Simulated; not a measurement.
# O2Pa2Br6, HSE06: a self-consistent calculation at fixed positions

Program: an electronic-structure code (development build), plane waves with its own PAW datasets. The cell is strained, with displaced atoms. It was generated, and needn't be a real material.

## Input

Lengths are in Å, energies in eV and positions fractional. Keys for the starting density, mixing and convergence are left out.

```yaml
crystal:
  lattice:
    - [0.057218, 3.975551, 0.079064]
    - [8.632115, -1.862793, -0.125011]
    - [3.924673, -0.119217, -8.594919]
  atoms:
    - { symbol: O, position: [0.744592, 0.490202, 0.594295] }
    - { symbol: O, position: [0.255918, 0.562419, 0.425733] }
    - { symbol: Pa, position: [0.222265, 0.396668, 0.670871] }
    - { symbol: Pa, position: [0.762554, 0.61206, 0.314669] }
    - { symbol: Br, position: [0.274704, 0.657247, 0.7419] }
    - { symbol: Br, position: [0.64852, 0.334479, 0.242772] }
    - { symbol: Br, position: [0.665868, 0.209648, 0.936532] }
    - { symbol: Br, position: [0.39214, 0.765555, 0.059836] }
    - { symbol: Br, position: [0.049242, 0.134513, 0.631898] }
    - { symbol: Br, position: [0.938479, 0.908805, 0.338048] }
kpoints:
  mp_grid: { grid: [3, 1, 1], shift: [0, 0, 0] }
magnetization:
  spin_polarized: false
scf:
  occupations: { method: methfessel_paxton, width: 0.074 }
hamiltonian:
  pseudopotentials: { kind: paw }
  xc: hse06
basis:
  ecutwfc: 420
```

## Result

The hybrid ran on the mesh above. Its free energy and density were then corrected to a 5×3×2 mesh, by adding the change that a PBE run showed between the two meshes.

- Free energy: -45157.6322 eV per cell, -4515.7632 eV per atom (its zero depends on the PAW datasets)
- Valence electrons: 80
- k-points at the start of the run: 2
- Spin: not polarised

Electrons near each atom are the smooth valence density's integral over a sphere (radii in Å: O 0.95, Pa 1.40, Br 1.40). The spheres may overlap, only waves up to 11 Å⁻¹ are summed, and the values aren't ionic charges.

| Atom | Electrons |
|---|---|
| O 1 | 5.83 |
| O 2 | 5.87 |
| Pa 3 | 9.90 |
| Pa 4 | 9.60 |
| Br 5 | 6.15 |
| Br 6 | 6.06 |
| Br 7 | 6.09 |
| Br 8 | 6.10 |
| Br 9 | 6.25 |
| Br 10 | 6.09 |

Long-wave Fourier components of the smooth valence density, as its integral over the cell times exp(-iG·r), in electrons:

| h k l | d, Å | Re | Im |
|---|---|---|---|
| 0 0 1 | 8.550 | -15.6 | -0.32 |
| 0 1 0 | 7.837 | -23.0 | 1.00 |
| 0 1 1 | 7.609 | 26.8 | -2.55 |
| 0 1 -1 | 4.843 | 1.06 | 1.36 |
| 0 1 2 | 4.682 | -2.06 | 3.12 |
| 0 2 1 | 4.326 | -15.9 | 2.63 |
| 0 0 2 | 4.275 | -8.99 | -2.71 |
| 0 2 0 | 3.919 | 1.34 | -4.84 |
| 1 0 0 | 3.890 | 0.60 | 0.59 |
| 1 -1 0 | 3.811 | 1.00 | 2.41 |
| 0 2 2 | 3.804 | 7.73 | -2.92 |
| 1 -1 -1 | 3.681 | 0.12 | 2.42 |
| 1 0 1 | 3.632 | 3.28 | 4.26 |
| 1 0 -1 | 3.457 | -20.3 | -0.19 |

This state isn't known to be the ground state.
